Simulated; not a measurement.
# PdHgCl5Cs2, a composed functional: a self-consistent calculation at fixed positions

Program: an electronic-structure code (development build), plane waves with its own PAW datasets. The cell is a crystal's, with a point defect. It was generated, and needn't be a real material.

## Input

Lengths are in Å, energies in eV and positions fractional. Keys for the starting density, mixing and convergence are left out.

```yaml
crystal:
  lattice:
    - [0.136229, 7.414138, 0.157408]
    - [7.412569, 0.136229, -0.11035]
    - [3.855128, 3.660029, -5.283919]
  atoms:
    - { symbol: Pd, position: [0.011119, 0.017733, 0.982691] }
    - { symbol: Hg, position: [0.485844, 0.484428, 0.003616] }
    - { symbol: Cl, position: [0.289398, 0.278042, 0.427681] }
    - { symbol: Cl, position: [0.718761, 0.705233, 0.573516] }
    - { symbol: Cs, position: [0.762262, 0.256369, 0.500081] }
    - { symbol: Cs, position: [0.243099, 0.751363, 0.50276] }
    - { symbol: Cl, position: [0.220296, 0.796956, 0.996885] }
    - { symbol: Cl, position: [0.78739, 0.794254, 0.991059] }
    - { symbol: Cl, position: [0.788306, 0.225755, 0.004302] }
kpoints:
  mp_grid: { grid: [2, 2, 2], shift: [0, 0, 0] }
magnetization:
  spin_polarized: false
scf:
  occupations: { method: fermi_dirac }
hamiltonian:
  pseudopotentials: { kind: paw }
  xc:
    exchange: pbe
    correlation: pbe
    exx: { coeff: 0.283, omega: 0.168 }
basis:
  ecutwfc: 420
```

## Result

The hybrid ran on the mesh above. Its free energy and density were then corrected to a 3×3×4 mesh, by adding the change that a PBE run showed between the two meshes.

- Free energy: -37556.5316 eV per cell, -4172.9480 eV per atom (its zero depends on the PAW datasets)
- Valence electrons: 91
- k-points at the start of the run: 8
- Spin: not polarised

Electrons near each atom are the smooth valence density's integral over a sphere (radii in Å: Pd 1.40, Hg 1.40, Cl 1.28, Cs 1.40). The spheres may overlap, only waves up to 11 Å⁻¹ are summed, and the values aren't ionic charges.

| Atom | Electrons |
|---|---|
| Pd 1 | 17.48 |
| Hg 2 | 18.67 |
| Cl 3 | 6.30 |
| Cl 4 | 6.27 |
| Cs 5 | 6.68 |
| Cs 6 | 6.68 |
| Cl 7 | 6.34 |
| Cl 8 | 6.26 |
| Cl 9 | 6.34 |

Long-wave Fourier components of the smooth valence density, as its integral over the cell times exp(-iG·r), in electrons:

| h k l | d, Å | Re | Im |
|---|---|---|---|
| 1 0 0 | 6.200 | 0.71 | 3.35 |
| 0 1 1 | 6.163 | -0.29 | 4.34 |
| 0 1 0 | 5.984 | -0.04 | 2.08 |
| 1 0 1 | 5.950 | -0.98 | 5.46 |
| 1 1 1 | 5.338 | 37.7 | 3.84 |
| 0 0 1 | 5.302 | 27.0 | 1.73 |
| 1 -1 0 | 5.141 | 26.6 | -0.68 |
| 1 -1 -1 | 3.791 | 24.7 | -0.42 |
| 1 1 0 | 3.779 | 33.1 | 0.99 |
| 1 1 2 | 3.745 | 33.1 | 2.62 |
| 0 2 1 | 3.703 | 32.6 | 4.77 |
| 2 0 1 | 3.703 | 32.6 | 3.29 |
| 1 -1 1 | 3.598 | 24.0 | 2.26 |
| 1 0 -1 | 3.245 | 6.07 | -0.11 |

This state isn't known to be the ground state.
